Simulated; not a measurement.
# O7SrNb2K2, PBEsol: a self-consistent calculation at fixed positions

Program: an electronic-structure code (development build), plane waves with its own PAW datasets. The cell is a known structure type with other elements put in, then strained and with its atoms displaced. It was generated, and needn't be a real material.

## Input

Lengths are in Å, energies in eV and positions fractional. Keys for the starting density, mixing and convergence are left out.

```yaml
crystal:
  lattice:
    - [-3.131999, 3.170492, -0.013138]
    - [3.146054, -0.028209, 10.143051]
    - [3.122897, 3.161402, -0.00158]
  atoms:
    - { symbol: O, position: [0.284948, 0.568014, 0.71309] }
    - { symbol: O, position: [0.726968, 0.424747, 0.291402] }
    - { symbol: Sr, position: [0.008516, 0.000201, 0.996473] }
    - { symbol: O, position: [0.491177, 0.000436, 0.505004] }
    - { symbol: Nb, position: [0.386382, 0.769674, 0.625478] }
    - { symbol: Nb, position: [0.615524, 0.232382, 0.377417] }
    - { symbol: K, position: [0.235846, 0.503713, 0.246137] }
    - { symbol: K, position: [0.74208, 0.494317, 0.763119] }
    - { symbol: O, position: [0.113736, 0.220222, 0.386744] }
    - { symbol: O, position: [0.39202, 0.786709, 0.111176] }
    - { symbol: O, position: [0.889222, 0.789231, 0.592783] }
    - { symbol: O, position: [0.596612, 0.211906, 0.899209] }
kpoints:
  mp_grid: { grid: [4, 2, 4], shift: [0.0, 0.5, 0.5] }
magnetization:
  spin_polarized: false
scf:
  occupations: { method: fermi_dirac }
  lower_state_search: "off"
hamiltonian:
  pseudopotentials: { kind: paw }
  xc: pbesol
basis:
  ecutwfc: 420
```

## Result

- Free energy: -19447.8914 eV per cell, -1620.6576 eV per atom (its zero depends on the PAW datasets)
- Energy extrapolated to zero smearing: -19447.8908 eV per cell
- Valence electrons: 96
- k-points at the start of the run: 16
- Spin: not polarised

Electrons near each atom are the smooth valence density's integral over a sphere (radii in Å: O 0.95, Sr 1.40, Nb 1.40, K 1.40). The spheres may overlap, only waves up to 11 Å⁻¹ are summed, and the values aren't ionic charges.

| Atom | Electrons |
|---|---|
| O 1 | 5.63 |
| O 2 | 5.68 |
| Sr 3 | 7.85 |
| O 4 | 5.50 |
| Nb 5 | 10.97 |
| Nb 6 | 11.09 |
| K 7 | 8.15 |
| K 8 | 8.13 |
| O 9 | 5.52 |
| O 10 | 5.52 |
| O 11 | 5.52 |
| O 12 | 5.52 |

Long-wave Fourier components of the smooth valence density, as its integral over the cell times exp(-iG·r), in electrons:

| h k l | d, Å | Re | Im |
|---|---|---|---|
| 0 1 0 | 10.137 | -4.38 | -0.46 |
| 0 2 0 | 5.069 | -5.10 | 1.19 |
| 1 -1 0 | 4.358 | -15.3 | -0.59 |
| 1 0 0 | 4.347 | -14.4 | -0.88 |
| 0 0 1 | 4.341 | -13.6 | -0.37 |
| 0 1 1 | 4.340 | -15.1 | -0.01 |
| 1 -2 0 | 3.730 | 17.7 | -1.16 |
| 0 1 -1 | 3.714 | 15.9 | -0.60 |
| 0 2 1 | 3.712 | 15.6 | 0.45 |
| 1 1 0 | 3.710 | 15.0 | -0.42 |
| 0 3 0 | 3.379 | -20.2 | 0.15 |
| 1 0 1 | 3.166 | 3.48 | -1.70 |
| 1 -1 -1 | 3.127 | 3.42 | -1.39 |
| 1 -1 1 | 3.026 | 7.85 | 0.69 |

This state isn't known to be the ground state.
